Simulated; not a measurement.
# K4NaAl2F12, a composed functional: a self-consistent calculation at fixed positions

Program: an electronic-structure code (development build), plane waves with its own PAW datasets. The cell is a crystal's, with a point defect. It was generated, and needn't be a real material.

## Input

Lengths are in Å, energies in eV and positions fractional. Keys for the starting density, mixing and convergence are left out.

```yaml
crystal:
  lattice:
    - [-4.230614, -0.138281, 4.218656]
    - [4.117499, -0.04698, 4.105541]
    - [0.091302, 8.195652, -0.185261]
  atoms:
    - { symbol: K, position: [0.975397, 0.498559, 0.21961] }
    - { symbol: K, position: [0.522246, 0.986226, 0.729543] }
    - { symbol: K, position: [0.00461, 0.509529, 0.735566] }
    - { symbol: K, position: [0.517286, 0.97757, 0.222696] }
    - { symbol: Na, position: [0.478288, 0.486163, 0.977589] }
    - { symbol: Al, position: [0.00283, 0.016741, 0.990028] }
    - { symbol: Al, position: [0.493978, 0.52512, 0.488927] }
    - { symbol: F, position: [0.299748, 0.725826, 0.505661] }
    - { symbol: F, position: [0.756643, 0.235506, 0.015068] }
    - { symbol: F, position: [0.975781, 0.017192, 0.226246] }
    - { symbol: F, position: [0.497177, 0.50326, 0.728285] }
    - { symbol: F, position: [0.199593, 0.774065, 0.991211] }
    - { symbol: F, position: [0.694241, 0.30834, 0.497843] }
    - { symbol: F, position: [0.04174, 0.009315, 0.770515] }
    - { symbol: F, position: [0.517224, 0.481129, 0.276901] }
    - { symbol: F, position: [0.212052, 0.196388, 0.004123] }
    - { symbol: F, position: [0.757486, 0.747024, 0.500426] }
    - { symbol: F, position: [0.284941, 0.290035, 0.495144] }
    - { symbol: F, position: [0.811195, 0.76251, 0.988383] }
kpoints:
  mp_grid: { grid: [3, 3, 3], shift: [0.5, 0.0, 0.5] }
magnetization:
  spin_polarized: false
scf:
  occupations: { method: fermi_dirac }
  lower_state_search: "off"
hamiltonian:
  pseudopotentials: { kind: paw }
  xc: { exchange: r2scan, correlation: pbe }
basis:
  ecutwfc: 500
```

## Result

- Free energy: -18482.0499 eV per cell, -972.7395 eV per atom (its zero depends on the PAW datasets)
- Energy extrapolated to zero smearing: -18481.8890 eV per cell
- Valence electrons: 135
- k-points at the start of the run: 14
- Spin: not polarised

Electrons near each atom are the smooth valence density's integral over a sphere (radii in Å: K 1.40, Na 1.40, Al 1.40, F 0.96). The spheres may overlap, only waves up to 11 Å⁻¹ are summed, and the values aren't ionic charges.

| Atom | Electrons |
|---|---|
| K 1 | 7.84 |
| K 2 | 7.82 |
| K 3 | 7.82 |
| K 4 | 7.82 |
| Na 5 | 8.45 |
| Al 6 | 4.58 |
| Al 7 | 4.85 |
| F 8 | 6.83 |
| F 9 | 6.77 |
| F 10 | 6.70 |
| F 11 | 6.77 |
| F 12 | 6.79 |
| F 13 | 6.76 |
| F 14 | 6.75 |
| F 15 | 6.80 |
| F 16 | 6.87 |
| F 17 | 6.68 |
| F 18 | 6.71 |
| F 19 | 6.78 |

Long-wave Fourier components of the smooth valence density, as its integral over the cell times exp(-iG·r), in electrons:

| h k l | d, Å | Re | Im |
|---|---|---|---|
| 0 0 1 | 8.188 | 9.12 | 1.40 |
| 1 0 0 | 5.970 | -7.11 | 1.56 |
| 0 1 0 | 5.814 | -8.83 | 0.59 |
| 1 0 -1 | 4.935 | 5.72 | -0.28 |
| 0 1 -1 | 4.777 | 10.9 | -0.31 |
| 1 0 1 | 4.719 | 15.6 | -1.76 |
| 0 1 1 | 4.705 | 4.11 | -2.16 |
| 1 -1 0 | 4.172 | 11.7 | -4.39 |
| 1 1 0 | 4.158 | 11.0 | 2.04 |
| 0 0 2 | 4.094 | 10.8 | -4.61 |
| 1 1 -1 | 3.776 | 6.93 | -0.46 |
| 1 -1 -1 | 3.750 | 3.53 | -3.82 |
| 1 -1 1 | 3.686 | 5.13 | -1.14 |
| 1 1 1 | 3.643 | 6.57 | 0.24 |

This state isn't known to be the ground state.
